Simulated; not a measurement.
# SiGe2Er3Mn3, a composed functional: a self-consistent calculation at fixed positions

Program: an electronic-structure code (development build), plane waves with its own PAW datasets. The cell is a known structure type with other elements put in, at an estimated volume. It was generated, and needn't be a real material.

## Input

Lengths are in Å, energies in eV and positions fractional. Keys for the starting density, mixing and convergence are left out.

```yaml
crystal:
  lattice:
    - [3.498281, 6.059198, 0.0]
    - [-3.498281, 6.059198, 0.0]
    - [0.0, 0.0, 4.266122]
  atoms:
    - { symbol: Si, position: [0.0, 0.0, 0.5] }
    - { symbol: Ge, position: [0.3333, 0.3334, 0.0] }
    - { symbol: Ge, position: [0.6667, 0.6666, 0.0] }
    - { symbol: Er, position: [0.569, 0.431, 0.5] }
    - { symbol: Er, position: [0.431, 0.0, 0.5] }
    - { symbol: Er, position: [0.0, 0.569, 0.5] }
    - { symbol: Mn, position: [0.261, 0.739, 0.0] }
    - { symbol: Mn, position: [0.739, 0.0, 0.0] }
    - { symbol: Mn, position: [0.0, 0.261, 0.0] }
kpoints:
  mp_grid: { grid: [3, 3, 4], shift: [0.0, 0.0, 0.5] }
magnetization:
  spin_polarized: false
scf:
  occupations: { method: fermi_dirac }
  lower_state_search: standard
hamiltonian:
  pseudopotentials: { kind: paw }
  xc: { exchange: r2scan, correlation: pbesol }
basis:
  ecutwfc: 500
```

## Result

- Free energy: -57303.5034 eV per cell, -6367.0559 eV per atom (its zero depends on the PAW datasets)
- Energy extrapolated to zero smearing: -57302.8321 eV per cell
- Valence electrons: 143
- k-points at the start of the run: 8
- Spin: not polarised

Electrons near each atom are the smooth valence density's integral over a sphere (radii in Å: Si 1.40, Ge 1.40, Er 1.40, Mn 1.40). The spheres may overlap, only waves up to 11 Å⁻¹ are summed, and the values aren't ionic charges.

| Atom | Electrons |
|---|---|
| Si 1 | 3.13 |
| Ge 2 | 13.22 |
| Ge 3 | 13.22 |
| Er 4 | 19.96 |
| Er 5 | 19.96 |
| Er 6 | 19.96 |
| Mn 7 | 14.24 |
| Mn 8 | 14.24 |
| Mn 9 | 14.24 |

Long-wave Fourier components of the smooth valence density, as its integral over the cell times exp(-iG·r), in electrons:

| h k l | d, Å | Re | Im |
|---|---|---|---|
| 0 1 0 | 6.059 | -13.8 | 0.00 |
| 1 0 0 | 6.059 | -13.8 | 0.00 |
| 1 1 0 | 6.059 | -13.8 | 0.00 |
| 0 0 1 | 4.266 | 5.73 | 0.00 |
| 1 2 0 | 3.498 | -8.66 | -1.24 |
| 1 -1 0 | 3.498 | -8.66 | -1.24 |
| 2 1 0 | 3.498 | -8.66 | 1.24 |
| 0 1 1 | 3.488 | 10.5 | 0.00 |
| 0 1 -1 | 3.488 | 10.5 | 0.00 |
| 1 0 1 | 3.488 | 10.5 | 0.00 |
| 1 0 -1 | 3.488 | 10.5 | 0.00 |
| 1 1 1 | 3.488 | 10.5 | 0.00 |
| 1 1 -1 | 3.488 | 10.5 | 0.00 |
| 0 2 0 | 3.030 | 14.6 | 0.00 |

This state isn't known to be the ground state.
